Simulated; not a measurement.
# O8Rb2B2, PBE: a self-consistent calculation at fixed positions

Program: an electronic-structure code (development build), plane waves with its own PAW datasets. The cell is a known structure type with other elements put in, then strained and with its atoms displaced. It was generated, and needn't be a real material.

## Input

Lengths are in Å, energies in eV and positions fractional. Keys for the starting density, mixing and convergence are left out.

```yaml
crystal:
  lattice:
    - [-3.627535, 3.632178, 3.205753]
    - [3.626021, -3.630336, 3.201952]
    - [3.626402, 3.629204, -3.203667]
  atoms:
    - { symbol: O, position: [0.522833, 0.352753, 0.163343] }
    - { symbol: O, position: [0.111494, 0.44056, 0.336476] }
    - { symbol: O, position: [0.187524, 0.352781, 0.830828] }
    - { symbol: O, position: [0.121827, 0.777099, 0.666906] }
    - { symbol: O, position: [0.227528, 0.894602, 0.327211] }
    - { symbol: O, position: [0.64424, 0.475185, 0.818986] }
    - { symbol: O, position: [0.574962, 0.892531, 0.674926] }
    - { symbol: O, position: [0.639814, 0.804566, 0.160739] }
    - { symbol: Rb, position: [0.002043, 0.011402, 0.994771] }
    - { symbol: Rb, position: [0.742816, 0.243114, 0.493197] }
    - { symbol: B, position: [0.499135, 0.493147, 0.99308] }
    - { symbol: B, position: [0.247566, 0.736181, 0.495923] }
kpoints:
  mp_grid: { grid: [4, 4, 4], shift: [0.0, 0.0, 0.0] }
magnetization:
  spin_polarized: false
scf:
  occupations: { method: fermi_dirac }
  lower_state_search: "off"
hamiltonian:
  pseudopotentials: { kind: paw }
  xc: pbe
basis:
  ecutwfc: 420
```

## Result

- Free energy: -11370.3446 eV per cell, -947.5287 eV per atom (its zero depends on the PAW datasets)
- Energy extrapolated to zero smearing: -11369.9671 eV per cell
- Valence electrons: 72
- k-points at the start of the run: 36
- Spin: not polarised

Electrons near each atom are the smooth valence density's integral over a sphere (radii in Å: O 0.95, Rb 1.40, B 1.15). The spheres may overlap, only waves up to 11 Å⁻¹ are summed, and the values aren't ionic charges.

| Atom | Electrons |
|---|---|
| O 1 | 5.48 |
| O 2 | 5.54 |
| O 3 | 5.47 |
| O 4 | 5.50 |
| O 5 | 5.41 |
| O 6 | 5.45 |
| O 7 | 5.42 |
| O 8 | 5.46 |
| Rb 9 | 7.63 |
| Rb 10 | 7.62 |
| B 11 | 4.34 |
| B 12 | 4.45 |

Long-wave Fourier components of the smooth valence density, as its integral over the cell times exp(-iG·r), in electrons:

| h k l | d, Å | Re | Im |
|---|---|---|---|
| 1 -1 0 | 5.132 | 0.21 | 0.81 |
| 0 0 1 | 5.131 | 0.11 | 0.48 |
| 1 0 0 | 4.806 | -1.78 | -1.49 |
| 0 1 -1 | 4.803 | -0.43 | -1.47 |
| 1 0 -1 | 4.803 | -0.71 | 1.10 |
| 0 1 0 | 4.801 | -1.05 | 0.57 |
| 1 -1 1 | 3.631 | 22.2 | 0.83 |
| 1 -1 -1 | 3.626 | 23.0 | -0.52 |
| 1 1 -1 | 3.204 | -0.66 | -1.01 |
| 2 -1 0 | 2.897 | -4.17 | 4.62 |
| 1 0 1 | 2.896 | -4.08 | 3.61 |
| 1 -2 1 | 2.896 | -4.65 | -2.68 |
| 2 -1 -1 | 2.895 | -3.27 | -3.42 |
| 0 1 -2 | 2.895 | -4.08 | 2.73 |

This state isn't known to be the ground state.
